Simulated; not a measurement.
# Zn2S2Mg2Pb2Cr4, a composed functional: a self-consistent calculation at fixed positions

Program: an electronic-structure code (development build), plane waves with its own PAW datasets. The cell is a stack of two films. It was generated, and needn't be a real material.

## Input

Lengths are in Å, energies in eV and positions fractional. Keys for the starting density, mixing and convergence are left out.

```yaml
crystal:
  lattice:
    - [4.38701, 0.034685, -0.010799]
    - [2.163467, -3.695523, 0.088302]
    - [-0.037536, -0.376076, 15.115789]
  atoms:
    - { symbol: Zn, position: [0.163012, 0.040936, 0.123249] }
    - { symbol: Zn, position: [0.52573, 0.370167, 0.292141] }
    - { symbol: S, position: [0.518516, 0.34813, 0.045726] }
    - { symbol: S, position: [0.843849, 0.695232, 0.212918] }
    - { symbol: Mg, position: [0.714395, 0.418678, 0.556324] }
    - { symbol: Mg, position: [0.043327, 0.750404, 0.862516] }
    - { symbol: Pb, position: [0.040956, 0.740542, 0.394113] }
    - { symbol: Pb, position: [0.388787, 0.081949, 0.714315] }
    - { symbol: Cr, position: [0.030019, 0.755748, 0.636408] }
    - { symbol: Cr, position: [0.367428, 0.102097, 0.94453] }
    - { symbol: Cr, position: [0.40814, 0.082285, 0.465192] }
    - { symbol: Cr, position: [0.718122, 0.402441, 0.787831] }
kpoints:
  mp_grid: { grid: [5, 5, 2], shift: [0.0, 0.5, 0.5] }
magnetization:
  spin_polarized: false
scf:
  occupations: { method: cold, width: 0.0382 }
  lower_state_search: "off"
hamiltonian:
  pseudopotentials: { kind: paw }
  xc: { exchange: r2scan, correlation: pbe }
basis:
  ecutwfc: 500
```

## Result

- Free energy: -49668.7732 eV per cell, -4139.0644 eV per atom (its zero depends on the PAW datasets)
- Energy extrapolated to zero smearing: -49668.7729 eV per cell
- Valence electrons: 140
- k-points at the start of the run: 25
- Spin: not polarised

Electrons near each atom are the smooth valence density's integral over a sphere (radii in Å: Zn 1.40, S 1.32, Mg 1.40, Pb 1.40, Cr 1.40). The spheres may overlap, only waves up to 11 Å⁻¹ are summed, and the values aren't ionic charges.

| Atom | Electrons |
|---|---|
| Zn 1 | 10.80 |
| Zn 2 | 11.04 |
| S 3 | 5.31 |
| S 4 | 5.21 |
| Mg 5 | 9.03 |
| Mg 6 | 9.09 |
| Pb 7 | 12.23 |
| Pb 8 | 12.25 |
| Cr 9 | 13.05 |
| Cr 10 | 13.10 |
| Cr 11 | 13.08 |
| Cr 12 | 13.10 |

Long-wave Fourier components of the smooth valence density, as its integral over the cell times exp(-iG·r), in electrons:

| h k l | d, Å | Re | Im |
|---|---|---|---|
| 0 0 1 | 15.101 | -10.6 | 14.3 |
| 0 0 2 | 7.551 | -4.01 | 6.01 |
| 0 0 3 | 5.034 | -1.12 | -6.39 |
| 1 0 0 | 3.802 | -6.08 | -11.0 |
| 0 0 4 | 3.775 | -5.31 | 5.18 |
| 1 1 0 | 3.750 | -1.97 | 9.77 |
| 1 0 -1 | 3.713 | 3.86 | -11.0 |
| 0 1 0 | 3.709 | 9.33 | -7.25 |
| 1 0 1 | 3.662 | -6.20 | -5.38 |
| 1 1 1 | 3.658 | 3.31 | -15.7 |
| 0 1 1 | 3.644 | 5.98 | -8.51 |
| 1 1 -1 | 3.621 | -4.67 | -6.56 |
| 0 1 -1 | 3.561 | 8.99 | -8.32 |
| 1 0 -2 | 3.437 | -3.93 | -4.52 |

This state isn't known to be the ground state.
